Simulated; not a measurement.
# Cu, PBE: a self-consistent calculation at fixed positions

Program: an electronic-structure code (development build), plane waves with its own PAW datasets. The cell is a known structure type with other elements put in, at an estimated volume. It was generated, and needn't be a real material.

## Input

Lengths are in Å, energies in eV and positions fractional. Keys for the starting density, mixing and convergence are left out.

```yaml
crystal:
  lattice:
    - [0.0, 1.88068, 1.88068]
    - [1.88068, 0.0, 1.88068]
    - [1.88068, 1.88068, 0.0]
  atoms:
    - { symbol: Cu, position: [0.0, 0.0, 0.0] }
kpoints:
  mp_grid: { grid: [8, 8, 8], shift: [0.0, 0.0, 0.0] }
magnetization:
  spin_polarized: false
scf:
  occupations: { method: gaussian, width: 0.0257 }
  lower_state_search: "off"
hamiltonian:
  pseudopotentials: { kind: paw }
  xc: pbe
basis:
  ecutwfc: 420
```

## Result

- Free energy: -6625.0940 eV per cell, -6625.0940 eV per atom (its zero depends on the PAW datasets)
- Energy extrapolated to zero smearing: -6625.0936 eV per cell
- Valence electrons: 19
- k-points at the start of the run: 29
- Spin: not polarised

Electrons near each atom are the smooth valence density's integral over a sphere (radii in Å: Cu 1.40). The spheres may overlap, only waves up to 11 Å⁻¹ are summed, and the values aren't ionic charges.

| Atom | Electrons |
|---|---|
| Cu 1 | 18.58 |

Long-wave Fourier components of the smooth valence density, as its integral over the cell times exp(-iG·r), in electrons:

| h k l | d, Å | Re | Im |
|---|---|---|---|
| 0 0 1 | 2.172 | 12.1 | 0.00 |
| 0 1 0 | 2.172 | 12.1 | 0.00 |
| 1 0 0 | 2.172 | 12.1 | 0.00 |
| 1 1 1 | 2.172 | 12.1 | 0.00 |
| 0 1 1 | 1.881 | 10.8 | 0.00 |
| 1 0 1 | 1.881 | 10.8 | 0.00 |
| 1 1 0 | 1.881 | 10.8 | 0.00 |
| 0 1 -1 | 1.330 | 7.36 | 0.00 |
| 1 0 -1 | 1.330 | 7.36 | 0.00 |
| 1 1 2 | 1.330 | 7.36 | 0.00 |
| 1 2 1 | 1.330 | 7.36 | 0.00 |
| 1 -1 0 | 1.330 | 7.36 | 0.00 |
| 2 1 1 | 1.330 | 7.36 | 0.00 |
| 1 1 -1 | 1.134 | 5.65 | 0.00 |

This state isn't known to be the ground state.
